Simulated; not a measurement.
# Al2Cl4, PBEsol: a self-consistent calculation at fixed positions

Program: an electronic-structure code (development build), plane waves with its own PAW datasets. The cell is a known structure type with other elements put in, at an estimated volume. It was generated, and needn't be a real material.

## Input

Lengths are in Å, energies in eV and positions fractional. Keys for the starting density, mixing and convergence are left out.

```yaml
crystal:
  lattice:
    - [5.035123, 0.0, 0.0]
    - [-2.517562, 4.360547, 0.0]
    - [0.0, 0.0, 6.321113]
  atoms:
    - { symbol: Al, position: [0.3333, 0.6667, 0.25] }
    - { symbol: Al, position: [0.6666, 0.3333, 0.75] }
    - { symbol: Cl, position: [0.3333, 0.6667, 0.75] }
    - { symbol: Cl, position: [0.6666, 0.3333, 0.25] }
    - { symbol: Cl, position: [0.0, 0.0, 0.0] }
    - { symbol: Cl, position: [0.0, 0.0, 0.5] }
kpoints:
  mp_grid: { grid: [4, 4, 3], shift: [0.0, 0.0, 0.0] }
magnetization:
  spin_polarized: false
scf:
  occupations: { method: fermi_dirac }
  lower_state_search: "off"
hamiltonian:
  pseudopotentials: { kind: paw }
  xc: pbesol
basis:
  ecutwfc: 420
```

## Result

- Free energy: -5293.9786 eV per cell, -882.3298 eV per atom (its zero depends on the PAW datasets)
- Energy extrapolated to zero smearing: -5293.8990 eV per cell
- Valence electrons: 34
- k-points at the start of the run: 14
- Spin: not polarised

Electrons near each atom are the smooth valence density's integral over a sphere (radii in Å: Al 1.40, Cl 1.28). The spheres may overlap, only waves up to 11 Å⁻¹ are summed, and the values aren't ionic charges.

| Atom | Electrons |
|---|---|
| Al 1 | 1.35 |
| Al 2 | 1.35 |
| Cl 3 | 6.08 |
| Cl 4 | 6.08 |
| Cl 5 | 6.07 |
| Cl 6 | 6.07 |

Long-wave Fourier components of the smooth valence density, as its integral over the cell times exp(-iG·r), in electrons:

| h k l | d, Å | Re | Im |
|---|---|---|---|
| 0 1 0 | 4.361 | 4.09 | 0.00 |
| 1 0 0 | 4.361 | 4.08 | 0.00 |
| 1 -1 0 | 4.361 | 4.08 | 0.00 |
| 0 1 1 | 3.589 | -6.26 | 0.00 |
| 0 1 -1 | 3.589 | 6.26 | 0.00 |
| 1 0 1 | 3.589 | 6.26 | 0.00 |
| 1 0 -1 | 3.589 | -6.26 | 0.00 |
| 1 -1 1 | 3.589 | -6.26 | 0.00 |
| 1 -1 -1 | 3.589 | 6.26 | 0.00 |
| 0 0 2 | 3.161 | -0.86 | 0.00 |
| 0 1 2 | 2.559 | 8.07 | 0.00 |
| 0 1 -2 | 2.559 | 8.07 | 0.00 |
| 1 0 2 | 2.559 | 8.07 | 0.00 |
| 1 0 -2 | 2.559 | 8.07 | 0.00 |

This state isn't known to be the ground state.
